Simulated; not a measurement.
# Sr2FCdO6, r2SCAN: a self-consistent calculation at fixed positions

Program: an electronic-structure code (development build), plane waves with its own PAW datasets. The cell is a known structure type with other elements put in, at an estimated volume, with no exact symmetry. It was generated, and needn't be a real material.

## Input

Lengths are in Å, energies in eV and positions fractional. Keys for the starting density, mixing and convergence are left out.

```yaml
crystal:
  lattice:
    - [-0.06672897, 5.54349446, -0.01526291]
    - [5.51400089, -0.06710195, -0.02493113]
    - [2.73948051, 2.74843806, -3.97496546]
  atoms:
    - { symbol: Sr, position: [0.241595, 0.746396, 0.505002] }
    - { symbol: Sr, position: [0.756416, 0.255349, 0.488254] }
    - { symbol: F, position: [0.997825, 0.993389, 0.001469] }
    - { symbol: Cd, position: [0.496264, 0.495319, 0.004485] }
    - { symbol: O, position: [0.244178, 0.230499, 0.51815] }
    - { symbol: O, position: [0.748556, 0.760332, 0.490718] }
    - { symbol: O, position: [0.203476, 0.262676, 0.025083] }
    - { symbol: O, position: [0.797021, 0.729412, 0.984384] }
    - { symbol: O, position: [0.271056, 0.784415, 0.994786] }
    - { symbol: O, position: [0.718059, 0.207565, 0.023292] }
kpoints:
  mp_grid: { grid: [4, 4, 5], shift: [0.5, 0.5, 0.5] }
magnetization:
  spin_polarized: false
scf:
  occupations: { method: gaussian, width: 0.0226 }
  lower_state_search: "off"
hamiltonian:
  pseudopotentials: { kind: paw }
  xc: r2scan
basis:
  ecutwfc: 500
```

## Result

- Free energy: -19587.9867 eV per cell, -1958.7987 eV per atom (its zero depends on the PAW datasets)
- Energy extrapolated to zero smearing: -19587.9851 eV per cell
- Valence electrons: 83
- k-points at the start of the run: 40
- Spin: not polarised

Electrons near each atom are the smooth valence density's integral over a sphere (radii in Å: Sr 1.40, F 0.96, Cd 1.40, O 0.95). The spheres may overlap, only waves up to 11 Å⁻¹ are summed, and the values aren't ionic charges.

| Atom | Electrons |
|---|---|
| Sr 1 | 8.04 |
| Sr 2 | 8.04 |
| F 3 | 6.45 |
| Cd 4 | 19.61 |
| O 5 | 5.50 |
| O 6 | 5.50 |
| O 7 | 5.53 |
| O 8 | 5.52 |
| O 9 | 5.50 |
| O 10 | 5.51 |

Long-wave Fourier components of the smooth valence density, as its integral over the cell times exp(-iG·r), in electrons:

| h k l | d, Å | Re | Im |
|---|---|---|---|
| 1 0 1 | 4.551 | -8.43 | 0.06 |
| 0 1 1 | 4.541 | -11.5 | 0.12 |
| 1 0 0 | 4.527 | -8.11 | -0.36 |
| 0 1 0 | 4.504 | -8.12 | -0.17 |
| 1 -1 0 | 3.957 | 18.4 | -0.79 |
| 0 0 1 | 3.955 | 19.1 | -1.35 |
| 1 1 1 | 3.862 | 18.6 | 0.71 |
| 1 -1 -1 | 2.800 | 16.5 | -0.60 |
| 1 -1 1 | 2.794 | 17.5 | -0.10 |
| 1 1 2 | 2.777 | 17.3 | 0.40 |
| 2 0 1 | 2.771 | 18.6 | 0.91 |
| 0 2 1 | 2.756 | 18.4 | 0.96 |
| 1 1 0 | 2.749 | 16.8 | 0.77 |
| 0 1 2 | 2.386 | -8.78 | 0.47 |

This state isn't known to be the ground state.
